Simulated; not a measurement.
# Cs3GaF6, r2SCAN: a self-consistent calculation at fixed positions

Program: an electronic-structure code (development build), plane waves with its own PAW datasets. The cell is a slab in vacuum. It was generated, and needn't be a real material.

## Input

Lengths are in Å, energies in eV and positions fractional. Keys for the starting density, mixing and convergence are left out.

```yaml
crystal:
  lattice:
    - [6.796793, 0.0, 0.0]
    - [0.021599, -6.82843, 0.0]
    - [0.0, 0.0, 19.84297456]
  atoms:
    - { symbol: Cs, position: [0.387088, 0.144809, 0.5575673] }
    - { symbol: Cs, position: [0.891048, 0.611003, 0.54503326] }
    - { symbol: Cs, position: [0.91513, 0.113463, 0.43118698] }
    - { symbol: Ga, position: [0.396584, 0.5831, 0.43443284] }
    - { symbol: F, position: [0.402506, 0.612548, 0.52272718] }
    - { symbol: F, position: [0.170603, 0.829935, 0.4283632] }
    - { symbol: F, position: [0.886329, 0.122064, 0.5716368] }
    - { symbol: F, position: [0.58798, 0.410553, 0.43157914] }
    - { symbol: F, position: [0.616675, 0.822059, 0.43680724] }
    - { symbol: F, position: [0.191393, 0.376986, 0.43860088] }
kpoints:
  mp_grid: { grid: [3, 3, 1], shift: [0.5, 0.5, 0.0] }
magnetization:
  spin_polarized: false
scf:
  occupations: { method: fermi_dirac, width: 0.0342 }
  lower_state_search: "off"
hamiltonian:
  pseudopotentials: { kind: paw }
  xc: r2scan
efield:
  axis: 3
  dipole_correction: true
  amplitude: -0.014
basis:
  ecutwfc: 500
```

## Result

- Free energy: -25715.4172 eV per cell, -2571.5417 eV per atom (its zero depends on the PAW datasets)
- Energy extrapolated to zero smearing: -25715.4172 eV per cell
- Valence electrons: 82
- k-points at the start of the run: 5
- Spin: not polarised

Electrons near each atom are the smooth valence density's integral over a sphere (radii in Å: Cs 1.40, Ga 1.40, F 0.96). The spheres may overlap, only waves up to 11 Å⁻¹ are summed, and the values aren't ionic charges.

| Atom | Electrons |
|---|---|
| Cs 1 | 6.66 |
| Cs 2 | 6.66 |
| Cs 3 | 6.73 |
| Ga 4 | 12.81 |
| F 5 | 6.78 |
| F 6 | 6.66 |
| F 7 | 6.67 |
| F 8 | 6.77 |
| F 9 | 6.66 |
| F 10 | 6.71 |

Long-wave Fourier components of the smooth valence density, as its integral over the cell times exp(-iG·r), in electrons:

| h k l | d, Å | Re | Im |
|---|---|---|---|
| 0 0 1 | 19.843 | -75.0 | -10.6 |
| 0 0 2 | 9.921 | 56.0 | 18.7 |
| 0 1 0 | 6.828 | -10.1 | 3.53 |
| 1 0 0 | 6.797 | -8.45 | -7.03 |
| 0 0 3 | 6.614 | -29.9 | -22.6 |
| 0 1 1 | 6.457 | 14.3 | 1.13 |
| 0 1 -1 | 6.457 | 5.70 | -8.64 |
| 1 0 1 | 6.430 | 4.09 | 11.1 |
| 1 0 -1 | 6.430 | 12.4 | 2.33 |
| 0 1 2 | 5.625 | -17.1 | -4.51 |
| 0 1 -2 | 5.625 | -1.93 | 13.0 |
| 1 0 2 | 5.607 | -0.05 | -13.8 |
| 1 0 -2 | 5.607 | -15.0 | 2.20 |
| 0 0 4 | 4.961 | 2.95 | 21.5 |

This state isn't known to be the ground state.
